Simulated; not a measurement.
# Cu2As2O7, a composed functional +U: a self-consistent calculation at fixed positions

Program: an electronic-structure code (development build), plane waves with its own PAW datasets. The cell is disordered. It was generated, and needn't be a real material.

## Input

Lengths are in Å, energies in eV and positions fractional. Keys for the starting density, mixing and convergence are left out.

```yaml
crystal:
  lattice:
    - [5.758737, 0.156123, 0.233859]
    - [0.569377, 4.522866, -0.598944]
    - [-0.532093, 0.556289, 5.182593]
  atoms:
    - { symbol: Cu, position: [0.047331, 0.663985, 0.310041] }
    - { symbol: Cu, position: [0.717376, 0.19874, 0.187805] }
    - { symbol: As, position: [0.085869, 0.374279, 0.785877] }
    - { symbol: As, position: [0.460714, 0.649862, 0.901383] }
    - { symbol: O, position: [0.097999, 0.874301, 0.735639] }
    - { symbol: O, position: [0.718705, 0.494817, 0.578853] }
    - { symbol: O, position: [0.467875, 0.686265, 0.348219] }
    - { symbol: O, position: [0.831853, 0.781674, 0.911149] }
    - { symbol: O, position: [0.324569, 0.21663, 0.342035] }
    - { symbol: O, position: [0.434676, 0.085658, 0.683183] }
    - { symbol: O, position: [0.74045, 0.914795, 0.570087] }
kpoints:
  mp_grid: { grid: [3, 4, 4], shift: [0.5, 0.5, 0.0] }
magnetization:
  spin_polarized: false
scf:
  occupations: { method: fermi_dirac }
  lower_state_search: "off"
hamiltonian:
  pseudopotentials: { kind: paw }
  xc:
    exchange: { pbe: { weight: 1.0, kappa: 1.203, mu: 0.268 } }
    correlation: pbe
  hubbard:
    projectors: all-electron-ortho-atomic
    sites: [{ species: Cu, l: d, u_eff: 5.36 }]
basis:
  ecutwfc: 420
```

## Result

- Free energy: -27050.6889 eV per cell, -2459.1535 eV per atom (its zero depends on the PAW datasets)
- Energy extrapolated to zero smearing: -27050.5517 eV per cell
- Valence electrons: 110
- k-points at the start of the run: 24
- Spin: not polarised

Electrons near each atom are the smooth valence density's integral over a sphere (radii in Å: Cu 1.40, As 1.40, O 0.95). The spheres may overlap, only waves up to 11 Å⁻¹ are summed, and the values aren't ionic charges.

| Atom | Electrons |
|---|---|
| Cu 1 | 18.05 |
| Cu 2 | 18.00 |
| As 3 | 13.56 |
| As 4 | 13.55 |
| O 5 | 5.41 |
| O 6 | 5.34 |
| O 7 | 5.30 |
| O 8 | 5.40 |
| O 9 | 5.26 |
| O 10 | 5.33 |
| O 11 | 5.25 |

Eigenvalues of the Hubbard occupation matrices (for one spin):

- Cu 1 3d: 0.96 0.98 0.99 0.99 0.99
- Cu 2 3d: 0.96 0.98 0.99 0.99 1.00

Long-wave Fourier components of the smooth valence density, as its integral over the cell times exp(-iG·r), in electrons:

| h k l | d, Å | Re | Im |
|---|---|---|---|
| 1 0 0 | 5.696 | 4.51 | 6.30 |
| 0 0 1 | 5.228 | -0.47 | -3.12 |
| 0 1 0 | 4.547 | -11.5 | 7.95 |
| 1 0 -1 | 3.959 | -15.9 | 4.84 |
| 1 1 0 | 3.831 | 0.39 | 14.7 |
| 1 0 1 | 3.753 | 5.83 | 1.50 |
| 0 1 -1 | 3.481 | 1.46 | -1.91 |
| 0 1 1 | 3.383 | -5.75 | -3.00 |
| 1 -1 0 | 3.329 | -15.2 | 2.92 |
| 1 1 -1 | 3.183 | -11.1 | 9.96 |
| 1 1 1 | 3.005 | 32.5 | -17.6 |
| 2 0 0 | 2.848 | 7.04 | -11.9 |
| 1 -1 -1 | 2.821 | 12.7 | -7.56 |
| 1 -1 1 | 2.795 | -11.2 | 34.1 |

This state isn't known to be the ground state.
